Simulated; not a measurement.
# F6CrHg, r2SCAN: a self-consistent calculation at fixed positions

Program: an electronic-structure code (development build), plane waves with its own PAW datasets. The cell is strained, with displaced atoms. It was generated, and needn't be a real material.

## Input

Lengths are in Å, energies in eV and positions fractional. Keys for the starting density, mixing and convergence are left out.

```yaml
crystal:
  lattice:
    - [5.012522, 0.005595, 0.051582]
    - [-2.501415, 4.323069, -0.064429]
    - [0.0446, -2.925278, 4.584575]
  atoms:
    - { symbol: F, position: [0.173551, 0.764624, 0.779343] }
    - { symbol: F, position: [0.96146, 0.181367, 0.773198] }
    - { symbol: F, position: [0.665506, 0.607385, 0.81175] }
    - { symbol: F, position: [0.758314, 0.146351, 0.257815] }
    - { symbol: F, position: [0.102704, 0.816353, 0.229462] }
    - { symbol: F, position: [0.406768, 0.447996, 0.191508] }
    - { symbol: Cr, position: [0.035928, 0.050687, 0.033656] }
    - { symbol: Hg, position: [0.514014, 0.967555, 0.482747] }
kpoints:
  mp_grid: { grid: [4, 5, 4], shift: [0.0, 0.5, 0.5] }
magnetization:
  spin_polarized: false
scf:
  occupations: { method: fermi_dirac }
  lower_state_search: "off"
hamiltonian:
  pseudopotentials: { kind: paw }
  xc: r2scan
basis:
  ecutwfc: 500
```

## Result

- Free energy: -22066.1837 eV per cell, -2758.2730 eV per atom (its zero depends on the PAW datasets)
- Energy extrapolated to zero smearing: -22066.0404 eV per cell
- Valence electrons: 76
- k-points at the start of the run: 40
- Spin: not polarised

Electrons near each atom are the smooth valence density's integral over a sphere (radii in Å: F 0.96, Cr 1.40, Hg 1.40). The spheres may overlap, only waves up to 11 Å⁻¹ are summed, and the values aren't ionic charges.

| Atom | Electrons |
|---|---|
| F 1 | 6.69 |
| F 2 | 6.71 |
| F 3 | 6.73 |
| F 4 | 6.81 |
| F 5 | 6.73 |
| F 6 | 6.83 |
| Cr 7 | 14.94 |
| Hg 8 | 18.77 |

Long-wave Fourier components of the smooth valence density, as its integral over the cell times exp(-iG·r), in electrons:

| h k l | d, Å | Re | Im |
|---|---|---|---|
| 0 0 1 | 4.558 | 2.40 | -4.08 |
| 1 0 0 | 4.148 | 1.27 | -0.68 |
| 0 1 -1 | 4.146 | -2.56 | 1.61 |
| 1 -1 0 | 4.098 | -2.33 | 5.33 |
| 1 -1 1 | 3.705 | 26.5 | -2.84 |
| 1 0 -1 | 3.650 | 24.7 | -8.86 |
| 0 1 0 | 3.626 | 22.3 | 2.83 |
| 0 1 -2 | 2.706 | 21.0 | -2.10 |
| 1 0 1 | 2.697 | 16.8 | 0.47 |
| 1 -1 -1 | 2.649 | 22.2 | -4.21 |
| 2 -1 0 | 2.506 | 2.21 | -3.27 |
| 1 1 -1 | 2.502 | 5.51 | 1.21 |
| 1 -2 1 | 2.497 | 5.81 | 1.05 |
| 1 -1 2 | 2.341 | -1.66 | -3.22 |

This state isn't known to be the ground state.
